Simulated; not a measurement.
# FeO6TeTi2, PBEsol: a self-consistent calculation at fixed positions

Program: an electronic-structure code (development build), plane waves with its own PAW datasets. The cell is a known structure type with other elements put in, at an estimated volume. It was generated, and needn't be a real material.

## Input

Lengths are in Å, energies in eV and positions fractional. Keys for the starting density, mixing and convergence are left out.

```yaml
crystal:
  lattice:
    - [0.0, 4.98579949, 0.0]
    - [4.98579949, 0.0, 0.0]
    - [2.49290024, 2.49290024, -3.8540221]
  atoms:
    - { symbol: Fe, position: [0.0, 0.0, 0.0] }
    - { symbol: O, position: [0.244, 0.263, 0.0] }
    - { symbol: O, position: [0.263, 0.756, 0.0] }
    - { symbol: O, position: [0.756, 0.737, 0.0] }
    - { symbol: O, position: [0.737, 0.244, 0.0] }
    - { symbol: Te, position: [0.5, 0.5, 0.0] }
    - { symbol: O, position: [0.281, 0.281, 0.438] }
    - { symbol: O, position: [0.719, 0.719, 0.562] }
    - { symbol: Ti, position: [0.75, 0.25, 0.5] }
    - { symbol: Ti, position: [0.25, 0.75, 0.5] }
kpoints:
  mp_grid: { grid: [4, 4, 5], shift: [0.0, 0.0, 0.0] }
magnetization:
  spin_polarized: false
scf:
  occupations: { method: fermi_dirac }
  lower_state_search: "off"
hamiltonian:
  pseudopotentials: { kind: paw }
  xc: pbesol
basis:
  ecutwfc: 420
```

## Result

- Free energy: -19651.2788 eV per cell, -1965.1279 eV per atom (its zero depends on the PAW datasets)
- Energy extrapolated to zero smearing: -19651.0817 eV per cell
- Valence electrons: 92
- k-points at the start of the run: 42
- Spin: not polarised

Electrons near each atom are the smooth valence density's integral over a sphere (radii in Å: Fe 1.40, O 0.95, Te 1.40, Ti 1.40). The spheres may overlap, only waves up to 11 Å⁻¹ are summed, and the values aren't ionic charges.

| Atom | Electrons |
|---|---|
| Fe 1 | 17.66 |
| O 2 | 5.99 |
| O 3 | 5.99 |
| O 4 | 5.99 |
| O 5 | 5.99 |
| Te 6 | 18.45 |
| O 7 | 5.96 |
| O 8 | 5.96 |
| Ti 9 | 10.58 |
| Ti 10 | 10.58 |

Long-wave Fourier components of the smooth valence density, as its integral over the cell times exp(-iG·r), in electrons:

| h k l | d, Å | Re | Im |
|---|---|---|---|
| 0 1 1 | 4.186 | -0.77 | 0.00 |
| 1 0 1 | 4.186 | -0.77 | 0.00 |
| 0 1 0 | 4.186 | -0.77 | 0.00 |
| 1 0 0 | 4.186 | -0.77 | 0.00 |
| 0 0 1 | 3.854 | 17.6 | 0.00 |
| 1 1 1 | 3.526 | 16.2 | 0.00 |
| 1 -1 0 | 3.526 | 16.2 | 0.00 |
| 1 1 2 | 2.601 | 24.0 | 0.00 |
| 1 -1 1 | 2.601 | 24.0 | 0.00 |
| 1 -1 -1 | 2.601 | 24.0 | 0.00 |
| 1 1 0 | 2.601 | 24.0 | 0.00 |
| 0 2 1 | 2.493 | 22.7 | 0.00 |
| 2 0 1 | 2.493 | 22.7 | 0.00 |
| 0 1 2 | 2.284 | 6.06 | 0.00 |

This state isn't known to be the ground state.
